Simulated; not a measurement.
# Ni4Ho2, PBE +U: a self-consistent calculation at fixed positions

Program: an electronic-structure code (development build), plane waves with its own PAW datasets. The cell is a known structure type with other elements put in, then strained and with its atoms displaced. It was generated, and needn't be a real material.

## Input

Lengths are in Å, energies in eV and positions fractional. Keys for the starting density, mixing and convergence are left out.

```yaml
crystal:
  lattice:
    - [-0.00607, 3.467423, 3.458512]
    - [3.477832, -0.005, 3.457442]
    - [3.470193, 3.458714, 0.00264]
  atoms:
    - { symbol: Ni, position: [0.631151, 0.621473, 0.623472], spin: 1.4 }
    - { symbol: Ni, position: [0.120236, 0.631959, 0.632567], spin: 1.4 }
    - { symbol: Ni, position: [0.617697, 0.627256, 0.134707], spin: 1.4 }
    - { symbol: Ni, position: [0.62951, 0.124763, 0.626747], spin: 1.4 }
    - { symbol: Ho, position: [0.999633, 0.99193, 0.00691], spin: 2.8 }
    - { symbol: Ho, position: [0.261979, 0.252808, 0.239413], spin: 2.8 }
  symmetry: { detect: false, time_reversal: true }
kpoints:
  mp_grid: { grid: [5, 5, 5], shift: [0.0, 0.0, 0.0] }
magnetization:
  spin_polarized: true
scf:
  occupations: { method: tetrahedron }
hamiltonian:
  pseudopotentials: { kind: paw }
  xc: pbe
  hubbard:
    projectors: all-electron-ortho-atomic
    sites:
      - { species: Ho, l: f, u_eff: 6.26 }
      - { species: Ni, l: d, u_eff: 1.32 }
basis:
  ecutwfc: 420
```

## Result

- Free energy: -45995.7744 eV per cell, -7665.9624 eV per atom (its zero depends on the PAW datasets)
- Valence electrons: 114
- k-points at the start of the run: 63
- Spin: collinear
- Total spin moment of the cell: about 8.0 μB

Electrons near each atom are the smooth valence density's integral over a sphere (radii in Å: Ni 1.38, Ho 1.40). The spheres may overlap, only waves up to 11 Å⁻¹ are summed, and the values aren't ionic charges. The spin moments are the program's own, from other spheres that don't overlap.

| Atom | Electrons | Spin moment, μB |
|---|---|---|
| Ni 1 | 18.08 | -0.06 |
| Ni 2 | 18.08 | -0.07 |
| Ni 3 | 18.09 | -0.06 |
| Ni 4 | 18.07 | -0.07 |
| Ho 5 | 19.00 | 4.05 |
| Ho 6 | 19.00 | 4.05 |

Long-wave Fourier components of the smooth valence density, as its integral over the cell times exp(-iG·r), in electrons:

| h k l | d, Å | Re | Im |
|---|---|---|---|
| 1 0 0 | 4.009 | -6.38 | 6.37 |
| 0 1 0 | 4.007 | -5.63 | 6.95 |
| 1 1 1 | 3.999 | -6.62 | -4.25 |
| 0 0 1 | 3.995 | -4.84 | 4.97 |
| 0 1 1 | 3.477 | 0.39 | -0.59 |
| 1 0 1 | 3.466 | -0.54 | -0.46 |
| 1 1 0 | 3.457 | 0.86 | 2.15 |
| 1 -1 0 | 2.459 | 22.8 | -1.75 |
| 1 2 1 | 2.452 | 22.7 | -1.37 |
| 1 0 -1 | 2.451 | 22.7 | -4.13 |
| 1 1 2 | 2.450 | 22.7 | -0.78 |
| 2 1 1 | 2.449 | 22.7 | -0.68 |
| 0 1 -1 | 2.446 | 22.6 | -0.41 |
| 0 2 1 | 2.097 | 24.8 | 25.7 |

This state isn't known to be the ground state. An open f shell has many self-consistent states, and a run often ends in a higher one.
